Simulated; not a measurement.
# MnCo2, PBE with spin-orbit coupling: a self-consistent calculation at fixed positions

Program: an electronic-structure code (development build), plane waves with its own PAW datasets. The cell is a known structure type with other elements put in, at an estimated volume. It was generated, and needn't be a real material.

## Input

Lengths are in Å, energies in eV and positions fractional. Keys for the starting density, mixing and convergence are left out.

```yaml
crystal:
  lattice:
    - [2.92781817, 0.0, 0.0]
    - [-1.46390858, 2.53556505, 0.0]
    - [0.0, 0.0, 4.61840946]
  atoms:
    - { symbol: Mn, position: [0.0, 0.0, 0.5], spin: 4.5, spin_axis: [0.0, 0.0, 1.0] }
    - { symbol: Co, position: [0.6667, 0.3333, 0.2456], spin: 3, spin_axis: [0.0, 0.0, 1.0] }
    - { symbol: Co, position: [0.3333, 0.6667, 0.7544], spin: 3, spin_axis: [0.0, 0.0, 1.0] }
kpoints:
  mp_grid: { grid: [7, 7, 4], shift: [0.0, 0.0, 0.5] }
magnetization:
  noncollinear: true
  spin_orbit: true
scf:
  occupations: { method: fermi_dirac }
hamiltonian:
  pseudopotentials: { kind: paw_fr }
  xc: pbe
basis:
  ecutwfc: 420
```

## Result

- Free energy: -14148.2897 eV per cell, -4716.0966 eV per atom (its zero depends on the PAW datasets)
- Energy extrapolated to zero smearing: -14148.2389 eV per cell
- Valence electrons: 49
- k-points at the start of the run: 56
- Spin: spinor wavefunctions, with every site's spin moment under 0.01 μB

Electrons near each atom are the smooth valence density's integral over a sphere (radii in Å: Mn 1.40, Co 1.39). The spheres may overlap, only waves up to 11 Å⁻¹ are summed, and the values aren't ionic charges.

| Atom | Electrons |
|---|---|
| Mn 1 | 16.58 |
| Co 2 | 17.39 |
| Co 3 | 17.39 |

Long-wave Fourier components of the smooth valence density, as its integral over the cell times exp(-iG·r), in electrons:

| h k l | d, Å | Re | Im |
|---|---|---|---|
| 0 0 1 | 4.618 | -11.9 | 0.00 |
| 0 1 0 | 2.536 | -2.14 | 0.00 |
| 1 0 0 | 2.536 | -2.14 | 0.00 |
| 1 -1 0 | 2.536 | -2.15 | 0.00 |
| 0 0 2 | 2.309 | -12.9 | 0.00 |
| 0 1 1 | 2.223 | -26.6 | 0.00 |
| 0 1 -1 | 2.223 | 9.56 | 0.00 |
| 1 0 1 | 2.223 | 9.56 | 0.00 |
| 1 0 -1 | 2.223 | -26.6 | 0.00 |
| 1 -1 1 | 2.223 | -26.5 | 0.00 |
| 1 -1 -1 | 2.223 | 9.55 | 0.00 |
| 0 1 2 | 1.707 | 13.7 | 0.00 |
| 0 1 -2 | 1.707 | 15.1 | 0.00 |
| 1 0 2 | 1.707 | 15.1 | 0.00 |

This state isn't known to be the ground state.
